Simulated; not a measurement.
# Ba5Cd2Sb4O2, r2SCAN: a self-consistent calculation at fixed positions

Program: an electronic-structure code (development build), plane waves with its own PAW datasets. The cell is strained, with displaced atoms. It was generated, and needn't be a real material.

## Input

Lengths are in Å, energies in eV and positions fractional. Keys for the starting density, mixing and convergence are left out.

```yaml
crystal:
  lattice:
    - [0.000813, 4.931673, 0.012777]
    - [8.480397, -2.464414, -0.03765]
    - [-0.306338, 2.442403, -9.045682]
  atoms:
    - { symbol: Ba, position: [0.062358, 0.356932, 0.31139] }
    - { symbol: Ba, position: [0.946687, 0.635652, 0.717544] }
    - { symbol: Ba, position: [0.319093, 0.968985, 0.359441] }
    - { symbol: Ba, position: [0.70711, 0.045355, 0.639624] }
    - { symbol: Ba, position: [0.937971, 0.003958, 0.999922] }
    - { symbol: Cd, position: [0.281481, 0.381255, 0.850137] }
    - { symbol: Cd, position: [0.694397, 0.591869, 0.132314] }
    - { symbol: Sb, position: [0.366543, 0.712438, 0.988864] }
    - { symbol: Sb, position: [0.611352, 0.260484, 0.001011] }
    - { symbol: Sb, position: [0.432234, 0.34726, 0.562899] }
    - { symbol: Sb, position: [0.583764, 0.675044, 0.420436] }
    - { symbol: O, position: [0.080864, 0.930881, 0.711836] }
    - { symbol: O, position: [0.924477, 0.079575, 0.319859] }
kpoints:
  mp_grid: { grid: [4, 2, 2], shift: [0.0, 0.5, 0.0] }
magnetization:
  spin_polarized: false
scf:
  occupations: { method: gaussian, width: 0.0149 }
  lower_state_search: "off"
hamiltonian:
  pseudopotentials: { kind: paw }
  xc: r2scan
basis:
  ecutwfc: 500
```

## Result

- Free energy: -73505.5754 eV per cell, -5654.2750 eV per atom (its zero depends on the PAW datasets)
- Energy extrapolated to zero smearing: -73505.5754 eV per cell
- Valence electrons: 162
- k-points at the start of the run: 8
- Spin: not polarised

Electrons near each atom are the smooth valence density's integral over a sphere (radii in Å: Ba 1.40, Cd 1.40, Sb 1.40, O 0.95). The spheres may overlap, only waves up to 11 Å⁻¹ are summed, and the values aren't ionic charges.

| Atom | Electrons |
|---|---|
| Ba 1 | 7.46 |
| Ba 2 | 7.40 |
| Ba 3 | 7.38 |
| Ba 4 | 7.37 |
| Ba 5 | 7.42 |
| Cd 6 | 18.81 |
| Cd 7 | 18.79 |
| Sb 8 | 13.21 |
| Sb 9 | 13.23 |
| Sb 10 | 13.25 |
| Sb 11 | 13.18 |
| O 12 | 5.60 |
| O 13 | 5.63 |

Long-wave Fourier components of the smooth valence density, as its integral over the cell times exp(-iG·r), in electrons:

| h k l | d, Å | Re | Im |
|---|---|---|---|
| 0 0 1 | 9.053 | 15.5 | 1.73 |
| 0 1 0 | 8.477 | -23.6 | -3.39 |
| 0 1 -1 | 6.283 | -24.9 | 0.53 |
| 0 1 1 | 6.097 | 0.69 | 0.73 |
| 1 0 0 | 4.597 | -24.2 | 1.28 |
| 1 -1 1 | 4.585 | -5.06 | -0.77 |
| 1 -1 0 | 4.577 | 34.2 | 3.34 |
| 1 0 1 | 4.566 | 19.9 | 4.27 |
| 0 0 2 | 4.527 | 16.9 | 5.81 |
| 0 2 0 | 4.239 | -4.43 | -2.53 |
| 0 1 -2 | 4.044 | -11.4 | -2.68 |
| 0 1 2 | 3.944 | 3.36 | 2.64 |
| 0 2 -1 | 3.884 | 17.5 | -3.47 |
| 0 2 1 | 3.795 | -34.0 | -7.05 |

This state isn't known to be the ground state.
